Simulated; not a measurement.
# Se5Gd2Ca2Ni2, PBE: a self-consistent calculation at fixed positions

Program: an electronic-structure code (development build), plane waves with its own PAW datasets. The cell is a crystal's, with a point defect. It was generated, and needn't be a real material.

## Input

Lengths are in Å, energies in eV and positions fractional. Keys for the starting density, mixing and convergence are left out.

```yaml
crystal:
  lattice:
    - [4.085039, -0.045476, -0.03178]
    - [2.118291, -6.76483, -0.124688]
    - [0.080407, -0.165213, -10.321163]
  atoms:
    - { symbol: Se, position: [0.418085, 0.259556, 0.973244] }
    - { symbol: Se, position: [0.665928, 0.70291, 0.455033] }
    - { symbol: Se, position: [0.558798, 0.729982, 0.040719] }
    - { symbol: Se, position: [0.391736, 0.270713, 0.578822] }
    - { symbol: Gd, position: [0.007996, 0.038199, 0.998264] }
    - { symbol: Gd, position: [0.994211, 0.984314, 0.496922] }
    - { symbol: Ca, position: [0.859823, 0.467523, 0.735523] }
    - { symbol: Ca, position: [0.265525, 0.518109, 0.221204] }
    - { symbol: Se, position: [0.934819, 0.13195, 0.241178] }
    - { symbol: Ni, position: [0.406107, 0.097052, 0.727187] }
    - { symbol: Ni, position: [0.479115, 0.944904, 0.253315] }
kpoints:
  mp_grid: { grid: [5, 3, 2], shift: [0.5, 0.5, 0.5] }
magnetization:
  spin_polarized: false
scf:
  occupations: { method: fermi_dirac }
  lower_state_search: "off"
hamiltonian:
  pseudopotentials: { kind: paw }
  xc: pbe
basis:
  ecutwfc: 420
```

## Result

- Free energy: -61319.4346 eV per cell, -5574.4941 eV per atom (its zero depends on the PAW datasets)
- Energy extrapolated to zero smearing: -61318.5718 eV per cell
- Valence electrons: 172
- k-points at the start of the run: 15
- Spin: not polarised

Electrons near each atom are the smooth valence density's integral over a sphere (radii in Å: Se 1.40, Gd 1.40, Ca 1.40, Ni 1.38). The spheres may overlap, only waves up to 11 Å⁻¹ are summed, and the values aren't ionic charges.

| Atom | Electrons |
|---|---|
| Se 1 | 15.23 |
| Se 2 | 15.06 |
| Se 3 | 15.08 |
| Se 4 | 15.68 |
| Gd 5 | 16.19 |
| Gd 6 | 15.89 |
| Ca 7 | 8.37 |
| Ca 8 | 8.30 |
| Se 9 | 15.32 |
| Ni 10 | 17.98 |
| Ni 11 | 17.59 |

Long-wave Fourier components of the smooth valence density, as its integral over the cell times exp(-iG·r), in electrons:

| h k l | d, Å | Re | Im |
|---|---|---|---|
| 0 0 1 | 10.316 | 0.58 | -13.9 |
| 0 1 0 | 6.738 | 45.1 | -18.4 |
| 0 1 1 | 5.726 | 24.0 | -16.4 |
| 0 1 -1 | 5.561 | -23.3 | 6.12 |
| 0 0 2 | 5.158 | 13.5 | -15.2 |
| 0 1 2 | 4.160 | -13.2 | 14.5 |
| 0 1 -2 | 4.034 | 7.60 | 13.5 |
| 1 1 0 | 3.933 | -17.8 | -12.7 |
| 1 0 0 | 3.885 | -25.9 | -5.75 |
| 1 1 1 | 3.704 | -3.79 | -23.0 |
| 1 1 -1 | 3.646 | 21.1 | 13.2 |
| 1 0 1 | 3.642 | 3.55 | -12.0 |
| 1 0 -1 | 3.629 | -13.6 | -0.45 |
| 0 0 3 | 3.439 | 13.7 | 12.3 |

This state isn't known to be the ground state.
